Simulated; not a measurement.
# Si4Au4Yb4, PBE: a self-consistent calculation at fixed positions

Program: an electronic-structure code (development build), plane waves with its own PAW datasets. The cell matches entry 8103429 of the Crystallography Open Database, at 1.009 times its volume per atom.

## Input

Lengths are in Å, energies in eV and positions fractional. Keys for the starting density, mixing and convergence are left out.

```yaml
crystal:
  lattice:
    - [-2.2047623, 3.52150231, 3.79678421]
    - [4.40952461, -7.04300462, 7.59356842]
    - [2.2047623, 3.52150231, -3.79678421]
  atoms:
    - { symbol: Si, position: [0.656, 0.1705, 0.315] }
    - { symbol: Si, position: [0.656, 0.6705, 0.315] }
    - { symbol: Si, position: [0.026, 0.1705, 0.685] }
    - { symbol: Si, position: [0.026, 0.6705, 0.685] }
    - { symbol: Au, position: [0.2275, 0.00285, 0.2218] }
    - { symbol: Au, position: [0.2275, 0.50285, 0.2218] }
    - { symbol: Au, position: [0.7839, 0.00285, 0.7782] }
    - { symbol: Au, position: [0.7839, 0.50285, 0.7782] }
    - { symbol: Yb, position: [0.6371, 0.31855, 0.0] }
    - { symbol: Yb, position: [0.6371, 0.81855, 0.0] }
    - { symbol: Yb, position: [0.2077, 0.35385, 0.5] }
    - { symbol: Yb, position: [0.2077, 0.85385, 0.5] }
kpoints:
  mp_grid: { grid: [4, 3, 5], shift: [0.5, 0.0, 0.0] }
magnetization:
  spin_polarized: true
scf:
  occupations: { method: methfessel_paxton, width: 0.0365 }
hamiltonian:
  pseudopotentials: { kind: paw }
  xc: pbe
basis:
  ecutwfc: 420
```

## Result

- Free energy: -110329.3363 eV per cell, -9194.1114 eV per atom (its zero depends on the PAW datasets)
- Energy extrapolated to zero smearing: -110329.3361 eV per cell
- Valence electrons: 188
- k-points at the start of the run: 30
- Spin: collinear, with every site's spin moment under 0.01 μB

Electrons near each atom are the smooth valence density's integral over a sphere (radii in Å: Si 1.40, Au 1.40, Yb 1.40). The spheres may overlap, only waves up to 11 Å⁻¹ are summed, and the values aren't ionic charges.

| Atom | Electrons |
|---|---|
| Si 1 | 3.43 |
| Si 2 | 3.43 |
| Si 3 | 3.43 |
| Si 4 | 3.43 |
| Au 5 | 18.02 |
| Au 6 | 18.02 |
| Au 7 | 18.02 |
| Au 8 | 18.02 |
| Yb 9 | 22.12 |
| Yb 10 | 22.12 |
| Yb 11 | 22.09 |
| Yb 12 | 22.09 |

Long-wave Fourier components of the smooth valence density, as its integral over the cell times exp(-iG·r), in electrons:

| h k l | d, Å | Re | Im |
|---|---|---|---|
| 0 2 -1 | 5.164 | -2.53 | -5.31 |
| 1 0 0 | 5.164 | -2.53 | -5.31 |
| 0 2 0 | 3.813 | 17.9 | 55.9 |
| 1 0 -1 | 3.813 | 17.9 | 55.9 |
| 1 2 -1 | 3.797 | 14.9 | -52.9 |
| 1 -2 0 | 3.737 | 6.79 | 0.00 |
| 0 0 1 | 3.737 | 6.79 | 0.00 |
| 1 -2 1 | 3.522 | 17.6 | 0.00 |
| 0 4 -1 | 2.663 | 29.4 | -16.2 |
| 1 2 0 | 2.663 | 29.4 | -16.2 |
| 2 0 -1 | 2.663 | 29.4 | -16.2 |
| 1 2 -2 | 2.663 | 29.4 | -16.2 |
| 1 -4 1 | 2.587 | -64.0 | -54.2 |
| 1 0 1 | 2.587 | -64.0 | 54.2 |

This state isn't known to be the ground state.
